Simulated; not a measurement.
# Ge8Er4Ir4, a composed functional +U: a self-consistent calculation at fixed positions

Program: an electronic-structure code (development build), plane waves with its own PAW datasets. The cell is disordered. It was generated, and needn't be a real material.

## Input

Lengths are in Å, energies in eV and positions fractional. Keys for the starting density, mixing and convergence are left out.

```yaml
crystal:
  lattice:
    - [6.72072, -1.070087, 0.608487]
    - [0.77612, 7.532606, -0.002687]
    - [-0.180933, -1.480281, 5.767715]
  atoms:
    - { symbol: Ge, position: [0.007132, 0.064073, 0.098072] }
    - { symbol: Ge, position: [0.301291, 0.60419, 0.934897] }
    - { symbol: Er, position: [0.517957, 0.83835, 0.267515] }
    - { symbol: Er, position: [0.698006, 0.184518, 0.621113] }
    - { symbol: Ge, position: [0.738752, 0.259482, 0.185156] }
    - { symbol: Ge, position: [0.038218, 0.536006, 0.194265] }
    - { symbol: Ge, position: [0.659479, 0.553031, 0.418961] }
    - { symbol: Ge, position: [0.014749, 0.849038, 0.394344] }
    - { symbol: Ir, position: [0.111855, 0.25395, 0.796809] }
    - { symbol: Ir, position: [0.419672, 0.300702, 0.038218] }
    - { symbol: Ir, position: [0.969304, 0.490005, 0.604847] }
    - { symbol: Ir, position: [0.730641, 0.515413, 0.990741] }
    - { symbol: Ge, position: [0.20007, 0.252468, 0.379325] }
    - { symbol: Ge, position: [0.301808, 0.577235, 0.449335] }
    - { symbol: Er, position: [0.77193, 0.830089, 0.790653] }
    - { symbol: Er, position: [0.323133, 0.927414, 0.788743] }
kpoints:
  mp_grid: { grid: [3, 3, 3], shift: [0.0, 0.5, 0.5] }
magnetization:
  spin_polarized: false
scf:
  occupations: { method: fermi_dirac }
hamiltonian:
  pseudopotentials: { kind: paw }
  xc:
    exchange: { pbe: { weight: 1.0, kappa: 0.693, mu: 0.1873 } }
    correlation: lyp
  hubbard:
    projectors: all-electron-ortho-atomic
    sites: [{ species: Er, l: f, u_eff: 4.61 }]
basis:
  ecutwfc: 420
```

## Result

- Free energy: -129817.7891 eV per cell, -8113.6118 eV per atom (its zero depends on the PAW datasets)
- Energy extrapolated to zero smearing: -129817.6266 eV per cell
- Valence electrons: 268
- k-points at the start of the run: 14
- Spin: not polarised

Electrons near each atom are the smooth valence density's integral over a sphere (radii in Å: Ge 1.40, Er 1.40, Ir 1.40). The spheres may overlap, only waves up to 11 Å⁻¹ are summed, and the values aren't ionic charges.

| Atom | Electrons |
|---|---|
| Ge 1 | 13.32 |
| Ge 2 | 13.06 |
| Er 3 | 20.25 |
| Er 4 | 20.22 |
| Ge 5 | 13.37 |
| Ge 6 | 13.46 |
| Ge 7 | 13.37 |
| Ge 8 | 12.95 |
| Ir 9 | 16.05 |
| Ir 10 | 16.13 |
| Ir 11 | 16.28 |
| Ir 12 | 16.25 |
| Ge 13 | 13.39 |
| Ge 14 | 13.38 |
| Er 15 | 20.30 |
| Er 16 | 20.27 |

Eigenvalues of the Hubbard occupation matrices (for one spin):

- Er 3 4f: 0.01 0.98 0.99 0.99 0.99 0.99 1.00
- Er 4 4f: 0.00 0.97 0.98 0.99 0.99 0.99 1.00
- Er 15 4f: 0.00 0.97 0.98 0.99 0.99 0.99 0.99
- Er 16 4f: 0.00 0.98 0.98 0.99 0.99 0.99 0.99

Long-wave Fourier components of the smooth valence density, as its integral over the cell times exp(-iG·r), in electrons:

| h k l | d, Å | Re | Im |
|---|---|---|---|
| 0 1 0 | 7.327 | -17.6 | -3.71 |
| 1 0 0 | 6.798 | 5.14 | 6.12 |
| 0 0 1 | 5.747 | 4.17 | 0.38 |
| 0 1 -1 | 5.186 | 1.42 | -24.9 |
| 1 -1 0 | 5.066 | -7.09 | 11.6 |
| 1 1 0 | 4.905 | -7.47 | -14.4 |
| 1 0 1 | 4.583 | -10.4 | -0.16 |
| 1 -1 1 | 4.335 | 19.9 | -13.5 |
| 1 0 -1 | 4.217 | -6.56 | -10.5 |
| 0 1 1 | 4.061 | 4.62 | 10.5 |
| 1 1 -1 | 3.939 | 3.87 | 5.23 |
| 0 2 0 | 3.663 | -5.96 | 9.48 |
| 1 1 1 | 3.552 | 2.49 | -19.1 |
| 0 2 -1 | 3.506 | 9.65 | 5.24 |

This state isn't known to be the ground state.
